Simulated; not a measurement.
# Sn3Rh3Ho3, PBE +U: a self-consistent calculation at fixed positions

Program: an electronic-structure code (development build), plane waves with its own PAW datasets. The cell is strained, with displaced atoms. It was generated, and needn't be a real material.

## Input

Lengths are in Å, energies in eV and positions fractional. Keys for the starting density, mixing and convergence are left out.

```yaml
crystal:
  lattice:
    - [3.740889, 6.620171, -0.082144]
    - [-3.77259, 6.638473, -0.094008]
    - [0.00593, -0.050831, 3.909207]
  atoms:
    - { symbol: Sn, position: [0.735462, 0.27119, 0.427339] }
    - { symbol: Sn, position: [0.261935, 0.989074, 0.470856] }
    - { symbol: Sn, position: [0.023723, 0.719887, 0.501178] }
    - { symbol: Rh, position: [0.01511, 0.024937, 0.996881], spin: 1.0 }
    - { symbol: Ho, position: [0.427566, 0.562574, 0.982259], spin: 4.0 }
    - { symbol: Ho, position: [0.648787, 0.924979, 0.062602], spin: 4.0 }
    - { symbol: Ho, position: [0.012736, 0.426819, 0.999569], spin: 4.0 }
    - { symbol: Rh, position: [0.333787, 0.382224, 0.433786], spin: 1.0 }
    - { symbol: Rh, position: [0.677047, 0.601051, 0.493481], spin: 1.0 }
kpoints:
  mp_grid: { grid: [3, 3, 5], shift: [0.0, 0.0, 0.5] }
magnetization:
  spin_polarized: true
scf:
  occupations: { method: cold, width: 0.0517 }
hamiltonian:
  pseudopotentials: { kind: paw }
  xc: pbe
  hubbard:
    projectors: all-electron-ortho-atomic
    sites: [{ species: Ho, l: f, u: 7.4, j: 0.58 }]
basis:
  ecutwfc: 420
```

## Result

- Free energy: -71244.2578 eV per cell, -7916.0286 eV per atom (its zero depends on the PAW datasets)
- Energy extrapolated to zero smearing: -71244.2579 eV per cell
- Valence electrons: 156
- k-points at the start of the run: 23
- Spin: collinear
- Total spin moment of the cell: about 12.6 μB

Electrons near each atom are the smooth valence density's integral over a sphere (radii in Å: Sn 1.40, Rh 1.40, Ho 1.40). The spheres may overlap, only waves up to 11 Å⁻¹ are summed, and the values aren't ionic charges. The spin moments are the program's own, from other spheres that don't overlap.

| Atom | Electrons | Spin moment, μB |
|---|---|---|
| Sn 1 | 12.63 | 0.00 |
| Sn 2 | 12.34 | 0.01 |
| Sn 3 | 12.51 | 0.00 |
| Rh 4 | 16.34 | 0.04 |
| Ho 5 | 19.00 | 4.02 |
| Ho 6 | 18.73 | 4.08 |
| Ho 7 | 18.84 | 4.05 |
| Rh 8 | 16.49 | -0.02 |
| Rh 9 | 16.52 | -0.01 |

Long-wave Fourier components of the smooth valence density, as its integral over the cell times exp(-iG·r), in electrons:

| h k l | d, Å | Re | Im |
|---|---|---|---|
| 1 1 0 | 6.628 | 5.23 | -1.88 |
| 0 1 0 | 6.550 | -17.7 | 4.43 |
| 1 0 0 | 6.523 | 1.60 | 2.50 |
| 0 0 1 | 3.908 | 5.28 | -15.9 |
| 1 2 0 | 3.817 | 0.88 | -8.85 |
| 2 1 0 | 3.801 | 1.51 | -11.8 |
| 1 -1 0 | 3.757 | 16.3 | 12.4 |
| 1 1 -1 | 3.406 | -7.62 | -4.14 |
| 0 1 -1 | 3.379 | 13.6 | 5.55 |
| 1 0 -1 | 3.368 | 4.66 | -2.27 |
| 1 0 1 | 3.337 | 12.3 | 8.18 |
| 0 1 1 | 3.333 | 3.83 | -1.26 |
| 1 1 1 | 3.328 | 1.95 | 3.63 |
| 2 2 0 | 3.314 | 12.8 | -7.55 |

This state isn't known to be the ground state. An open f shell has many self-consistent states, and a run often ends in a higher one.
